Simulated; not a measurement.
# PrO6BTe, r2SCAN: a self-consistent calculation at fixed positions

Program: an electronic-structure code (development build), plane waves with its own PAW datasets. The cell is a known structure type with other elements put in, at an estimated volume. It was generated, and needn't be a real material.

## Input

Lengths are in Å, energies in eV and positions fractional. Keys for the starting density, mixing and convergence are left out.

```yaml
crystal:
  lattice:
    - [2.43342, 4.214808, 0.0]
    - [-2.43342, 4.214808, 0.0]
    - [0.0, 0.0, 5.191844]
  atoms:
    - { symbol: Pr, position: [0.0, 0.0, 0.0] }
    - { symbol: O, position: [0.38, 0.625, 0.3111] }
    - { symbol: O, position: [0.995, 0.38, 0.3111] }
    - { symbol: O, position: [0.625, 0.995, 0.3111] }
    - { symbol: O, position: [0.995, 0.625, 0.6889] }
    - { symbol: O, position: [0.625, 0.38, 0.6889] }
    - { symbol: O, position: [0.38, 0.995, 0.6889] }
    - { symbol: B, position: [0.6667, 0.6666, 0.5] }
    - { symbol: Te, position: [0.3333, 0.3334, 0.5] }
kpoints:
  mp_grid: { grid: [4, 4, 4], shift: [0.0, 0.0, 0.0] }
magnetization:
  spin_polarized: false
scf:
  occupations: { method: fermi_dirac, width: 0.0561 }
  lower_state_search: standard
hamiltonian:
  pseudopotentials: { kind: paw }
  xc: r2scan
basis:
  ecutwfc: 500
```

## Result

- Free energy: -17510.5638 eV per cell, -1945.6182 eV per atom (its zero depends on the PAW datasets)
- Energy extrapolated to zero smearing: -17510.5165 eV per cell
- Valence electrons: 68
- k-points at the start of the run: 24
- Spin: not polarised

Electrons near each atom are the smooth valence density's integral over a sphere (radii in Å: Pr 1.40, O 0.95, B 1.15, Te 1.40). The spheres may overlap, only waves up to 11 Å⁻¹ are summed, and the values aren't ionic charges.

| Atom | Electrons |
|---|---|
| Pr 1 | 10.28 |
| O 2 | 5.88 |
| O 3 | 5.88 |
| O 4 | 5.88 |
| O 5 | 5.88 |
| O 6 | 5.88 |
| O 7 | 5.88 |
| B 8 | 2.81 |
| Te 9 | 16.44 |

Long-wave Fourier components of the smooth valence density, as its integral over the cell times exp(-iG·r), in electrons:

| h k l | d, Å | Re | Im |
|---|---|---|---|
| 0 0 1 | 5.192 | -17.8 | 0.00 |
| 1 1 0 | 4.215 | -3.08 | 7.88 |
| 1 0 0 | 4.215 | -3.08 | -7.88 |
| 0 1 0 | 4.215 | -3.08 | -7.88 |
| 1 0 1 | 3.272 | 13.2 | 7.24 |
| 1 0 -1 | 3.272 | 13.2 | 7.24 |
| 1 1 1 | 3.272 | 13.2 | -7.24 |
| 1 1 -1 | 3.272 | 13.2 | -7.24 |
| 0 1 1 | 3.272 | 13.2 | 7.23 |
| 0 1 -1 | 3.272 | 13.2 | 7.23 |
| 0 0 2 | 2.596 | -4.31 | 0.00 |
| 2 1 0 | 2.433 | 1.39 | 0.00 |
| 1 2 0 | 2.433 | 1.39 | 0.00 |
| 1 -1 0 | 2.433 | 1.39 | 0.00 |

This state isn't known to be the ground state.
